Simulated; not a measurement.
# Co4Ta2Ga2, r2SCAN: a self-consistent calculation at fixed positions

Program: an electronic-structure code (development build), plane waves with its own PAW datasets. The cell is strained, with displaced atoms. It was generated, and needn't be a real material.

## Input

Lengths are in Å, energies in eV and positions fractional. Keys for the starting density, mixing and convergence are left out.

```yaml
crystal:
  lattice:
    - [-3.069778, -0.068833, 3.128772]
    - [2.948604, -0.035276, 3.007598]
    - [0.033557, 6.029495, -0.104108]
  atoms:
    - { symbol: Co, position: [0.019879, 0.509825, 0.243014] }
    - { symbol: Co, position: [0.497864, 0.989664, 0.719366] }
    - { symbol: Co, position: [0.006842, 0.47634, 0.731389] }
    - { symbol: Co, position: [0.515173, 0.986089, 0.249429] }
    - { symbol: Ta, position: [0.982616, 0.987539, 0.513685] }
    - { symbol: Ta, position: [0.471673, 0.483274, 0.00718] }
    - { symbol: Ga, position: [0.034247, 0.989532, 0.989982] }
    - { symbol: Ga, position: [0.50186, 0.464251, 0.492648] }
kpoints:
  mp_grid: { grid: [4, 4, 3], shift: [0.5, 0.5, 0.0] }
magnetization:
  spin_polarized: false
scf:
  occupations: { method: fermi_dirac }
  lower_state_search: "off"
hamiltonian:
  pseudopotentials: { kind: paw }
  xc: r2scan
basis:
  ecutwfc: 500
```

## Result

- Free energy: -47996.0088 eV per cell, -5999.5011 eV per atom (its zero depends on the PAW datasets)
- Energy extrapolated to zero smearing: -47995.8644 eV per cell
- Valence electrons: 120
- k-points at the start of the run: 24
- Spin: not polarised

Electrons near each atom are the smooth valence density's integral over a sphere (radii in Å: Co 1.39, Ta 1.40, Ga 1.40). The spheres may overlap, only waves up to 11 Å⁻¹ are summed, and the values aren't ionic charges.

| Atom | Electrons |
|---|---|
| Co 1 | 16.91 |
| Co 2 | 16.95 |
| Co 3 | 17.01 |
| Co 4 | 16.93 |
| Ta 5 | 11.35 |
| Ta 6 | 11.21 |
| Ga 7 | 12.31 |
| Ga 8 | 12.42 |

Long-wave Fourier components of the smooth valence density, as the integral over the cell of the density times exp(-iG·r), in electrons:

| h k l | d, Å | Re | Im |
|---|---|---|---|
| 0 0 1 | 6.027 | -4.09 | 0.25 |
| 1 0 0 | 4.381 | -0.20 | -4.07 |
| 0 1 0 | 4.211 | 0.39 | -0.95 |
| 1 0 -1 | 3.598 | 5.32 | -6.83 |
| 1 0 1 | 3.491 | 6.20 | -2.12 |
| 0 1 -1 | 3.478 | -0.39 | -0.51 |
| 0 1 1 | 3.426 | 5.58 | 3.57 |
| 1 1 0 | 3.065 | -19.7 | 3.90 |
| 0 0 2 | 3.013 | -18.3 | -8.75 |
| 1 -1 0 | 3.007 | -19.6 | 2.23 |
| 1 1 -1 | 2.770 | -1.62 | -2.71 |
| 1 -1 -1 | 2.702 | 2.85 | -1.12 |
| 1 1 1 | 2.695 | 7.70 | -1.56 |
| 1 -1 1 | 2.680 | 3.07 | 0.21 |

This state isn't known to be the ground state. Spin polarisation was switched off, and a magnetic state may lie much lower.
